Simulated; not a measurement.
# C4POH9, r2SCAN: a self-consistent calculation at fixed positions

Program: an electronic-structure code (development build), plane waves with its own PAW datasets. The system is an isolated atom, molecule or cluster in a periodic box.

## Input

Lengths are in Å, energies in eV and positions fractional. Keys for the starting density, mixing and convergence are left out.

```yaml
crystal:
  lattice:
    - [12.789724, 0.0, 0.0]
    - [0.0, 11.510844, 0.0]
    - [0.0, 0.0, 12.937775]
  atoms:
    - { symbol: C, position: [0.602126889, 0.523288555, 0.529438846] }
    - { symbol: C, position: [0.498951275, 0.533912292, 0.586504861] }
    - { symbol: C, position: [0.411718367, 0.468807046, 0.53113098] }
    - { symbol: C, position: [0.408941181, 0.507121794, 0.418741528] }
    - { symbol: P, position: [0.527579629, 0.456010717, 0.352189089] }
    - { symbol: O, position: [0.600144287, 0.427888036, 0.462536885] }
    - { symbol: H, position: [0.615546844, 0.601517953, 0.486133186] }
    - { symbol: H, position: [0.660172556, 0.513034451, 0.58445835] }
    - { symbol: H, position: [0.509650805, 0.494976357, 0.664061306] }
    - { symbol: H, position: [0.479588732, 0.622416976, 0.597352444] }
    - { symbol: H, position: [0.423457791, 0.377583024, 0.536493638] }
    - { symbol: H, position: [0.339827444, 0.491363548, 0.566092472] }
    - { symbol: H, position: [0.404899547, 0.598296424, 0.414415338] }
    - { symbol: H, position: [0.340538308, 0.467123447, 0.382001839] }
    - { symbol: H, position: [0.572415943, 0.566793069, 0.335938694] }
kpoints:
  mp_grid: { grid: [1, 1, 1], shift: [0.0, 0.0, 0.0] }
magnetization:
  spin_polarized: false
scf:
  occupations: { method: fermi_dirac }
  lower_state_search: "off"
hamiltonian:
  pseudopotentials: { kind: paw }
  xc: r2scan
basis:
  ecutwfc: 500
```

## Result

- Free energy: -2478.1103 eV per cell, -165.2074 eV per atom (its zero depends on the PAW datasets)
- Energy extrapolated to zero smearing: -2478.1103 eV per cell
- Valence electrons: 36
- k-points at the start of the run: 1
- Spin: not polarised

Electrons near each atom are the smooth valence density's integral over a sphere (radii in Å: C 1.06, P 1.39, O 0.95, H 0.66). The spheres may overlap, only waves up to 11 Å⁻¹ are summed, and the values aren't ionic charges.

| Atom | Electrons |
|---|---|
| C 1 | 4.96 |
| C 2 | 4.73 |
| C 3 | 4.75 |
| C 4 | 4.63 |
| P 5 | 5.44 |
| O 6 | 5.93 |
| H 7 | 0.92 |
| H 8 | 0.97 |
| H 9 | 0.87 |
| H 10 | 0.93 |
| H 11 | 0.92 |
| H 12 | 0.93 |
| H 13 | 0.93 |
| H 14 | 0.87 |
| H 15 | 0.78 |

Long-wave Fourier components of the smooth valence density, as its integral over the cell times exp(-iG·r), in electrons:

| h k l | d, Å | Re | Im |
|---|---|---|---|
| 0 0 1 | 12.938 | -29.9 | -3.22 |
| 1 0 0 | 12.790 | -29.8 | 1.73 |
| 0 1 0 | 11.511 | -32.6 | -1.88 |
| 1 0 1 | 9.096 | 24.6 | 1.03 |
| 1 0 -1 | 9.096 | 24.3 | -4.18 |
| 0 1 1 | 8.600 | 25.5 | 4.42 |
| 0 1 -1 | 8.600 | 28.7 | -1.14 |
| 1 1 0 | 8.556 | 27.4 | 0.05 |
| 1 -1 0 | 8.556 | 26.5 | -2.81 |
| 1 1 1 | 7.136 | -21.0 | -2.85 |
| 1 1 -1 | 7.136 | -24.1 | 2.93 |
| 1 -1 1 | 7.136 | -23.2 | 0.89 |
| 1 -1 -1 | 7.136 | -20.3 | 4.10 |
| 0 0 2 | 6.469 | 16.7 | 2.77 |

This state isn't known to be the ground state.
